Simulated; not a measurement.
# Ca16O16, PBE +U: a self-consistent calculation at fixed positions

Program: an electronic-structure code (development build), plane waves with its own PAW datasets. The cell is a crystal's, with a point defect. It was generated, and needn't be a real material.

## Input

Lengths are in Å, energies in eV and positions fractional. Keys for the starting density, mixing and convergence are left out.

```yaml
crystal:
  lattice:
    - [-4.80107063, 4.80107063, 4.80107063]
    - [4.80107063, -4.80107063, 4.80107063]
    - [4.80107063, 4.80107063, -4.80107063]
  atoms:
    - { symbol: Ca, position: [0.989377456, 0.989377456, 0.0] }
    - { symbol: Ca, position: [0.989377456, 0.25, 0.739377456] }
    - { symbol: Ca, position: [0.0, 0.5, 0.5] }
    - { symbol: Ca, position: [0.0, 0.75, 0.25] }
    - { symbol: Ca, position: [0.25, 0.989377456, 0.739377456] }
    - { symbol: Ca, position: [0.25, 0.25, 0.5] }
    - { symbol: Ca, position: [0.25, 0.510622544, 0.260622544] }
    - { symbol: Ca, position: [0.25, 0.75, 0.0] }
    - { symbol: Ca, position: [0.5, 0.0, 0.5] }
    - { symbol: Ca, position: [0.510622544, 0.25, 0.260622544] }
    - { symbol: Ca, position: [0.510622544, 0.510622544, 0.0] }
    - { symbol: Ca, position: [0.5, 0.75, 0.75] }
    - { symbol: Ca, position: [0.75, 0.0, 0.25] }
    - { symbol: Ca, position: [0.75, 0.25, 0.0] }
    - { symbol: Ca, position: [0.75, 0.5, 0.75] }
    - { symbol: Ca, position: [0.75, 0.75, 0.5] }
    - { symbol: O, position: [0.5, 0.5, 0.5] }
    - { symbol: O, position: [0.5, 0.75, 0.25] }
    - { symbol: O, position: [0.5, 0.0, 0.0] }
    - { symbol: O, position: [0.5, 0.25, 0.75] }
    - { symbol: O, position: [0.75, 0.5, 0.25] }
    - { symbol: O, position: [0.75, 0.75, 0.0] }
    - { symbol: O, position: [0.75, 0.0, 0.75] }
    - { symbol: O, position: [0.75, 0.25, 0.5] }
    - { symbol: O, position: [0.0, 0.5, 0.0] }
    - { symbol: O, position: [0.0, 0.75, 0.75] }
    - { symbol: O, position: [0.0, 0.0, 0.5] }
    - { symbol: O, position: [0.0, 0.25, 0.25] }
    - { symbol: O, position: [0.25, 0.5, 0.75] }
    - { symbol: O, position: [0.25, 0.75, 0.5] }
    - { symbol: O, position: [0.25, 0.0, 0.25] }
    - { symbol: O, position: [0.25, 0.25, 0.0] }
kpoints:
  mp_grid: { grid: [3, 3, 3], shift: [0.0, 0.0, 0.0] }
magnetization:
  spin_polarized: true
  initial_magnetization: 1.0
scf:
  occupations: { method: fermi_dirac, width: 0.0488 }
hamiltonian:
  pseudopotentials: { kind: paw }
  xc: pbe
  hubbard:
    projectors: all-electron-ortho-atomic
    sites: [{ species: O, l: p, u_eff: 7.9 }]
basis:
  ecutwfc: 420
total_charge: 1
```

## Result

- Free energy: -38182.7835 eV per cell, -1193.2120 eV per atom (its zero depends on the PAW datasets)
- Energy extrapolated to zero smearing: -38182.7835 eV per cell
- Valence electrons: 255
- k-points at the start of the run: 14 (the crystal's symmetry wasn't imposed)
- Spin: collinear

Electrons near each atom are the smooth valence density's integral over a sphere (radii in Å: Ca 1.40, O 0.95). The spheres may overlap, only waves up to 11 Å⁻¹ are summed, and the values aren't ionic charges. The spin moments are the program's own, from other spheres that don't overlap.

| Atom | Electrons | Spin moment, μB |
|---|---|---|
| Ca 1 | 8.60 | 0.00 |
| Ca 2 | 8.59 | 0.00 |
| Ca 3 | 8.59 | 0.00 |
| Ca 4 | 8.59 | 0.00 |
| Ca 5 | 8.59 | 0.00 |
| Ca 6 | 8.59 | 0.00 |
| Ca 7 | 8.59 | 0.00 |
| Ca 8 | 8.59 | 0.00 |
| Ca 9 | 8.59 | 0.00 |
| Ca 10 | 8.59 | 0.00 |
| Ca 11 | 8.60 | 0.00 |
| Ca 12 | 8.59 | 0.00 |
| Ca 13 | 8.59 | 0.00 |
| Ca 14 | 8.59 | 0.00 |
| Ca 15 | 8.59 | 0.00 |
| Ca 16 | 8.59 | 0.00 |
| O 17 | 5.77 | 0.00 |
| O 18 | 5.77 | 0.00 |
| O 19 | 5.77 | 0.00 |
| O 20 | 5.77 | 0.00 |
| O 21 | 5.77 | 0.00 |
| O 22 | 5.79 | 0.00 |
| O 23 | 5.77 | 0.00 |
| O 24 | 5.79 | 0.00 |
| O 25 | 5.77 | 0.00 |
| O 26 | 5.77 | 0.00 |
| O 27 | 5.77 | 0.00 |
| O 28 | 5.77 | 0.00 |
| O 29 | 5.77 | 0.00 |
| O 30 | 5.79 | 0.00 |
| O 31 | 5.77 | 0.00 |
| O 32 | 5.48 | 0.88 |

Long-wave Fourier components of the smooth valence density, as its integral over the cell times exp(-iG·r), in electrons:

| h k l | d, Å | Re | Im |
|---|---|---|---|
| 0 0 1 | 6.790 | -2.53 | 0.00 |
| 0 1 0 | 6.790 | 0.00 | 2.58 |
| 0 1 -1 | 6.790 | 0.00 | 2.58 |
| 1 0 0 | 6.790 | 0.00 | 2.58 |
| 1 0 -1 | 6.790 | 0.00 | 2.58 |
| 1 -1 0 | 6.790 | -2.59 | 0.00 |
| 1 1 -1 | 4.801 | 0.39 | 0.00 |
| 1 -1 1 | 4.801 | -0.31 | 0.00 |
| 1 -1 -1 | 4.801 | -0.31 | 0.00 |
| 0 1 1 | 3.920 | 0.00 | 1.96 |
| 0 1 -2 | 3.920 | 0.00 | 1.96 |
| 0 2 -1 | 3.920 | 2.10 | 0.00 |
| 1 0 1 | 3.920 | 0.00 | 1.96 |
| 1 0 -2 | 3.920 | 0.00 | 1.96 |

This state isn't known to be the ground state.
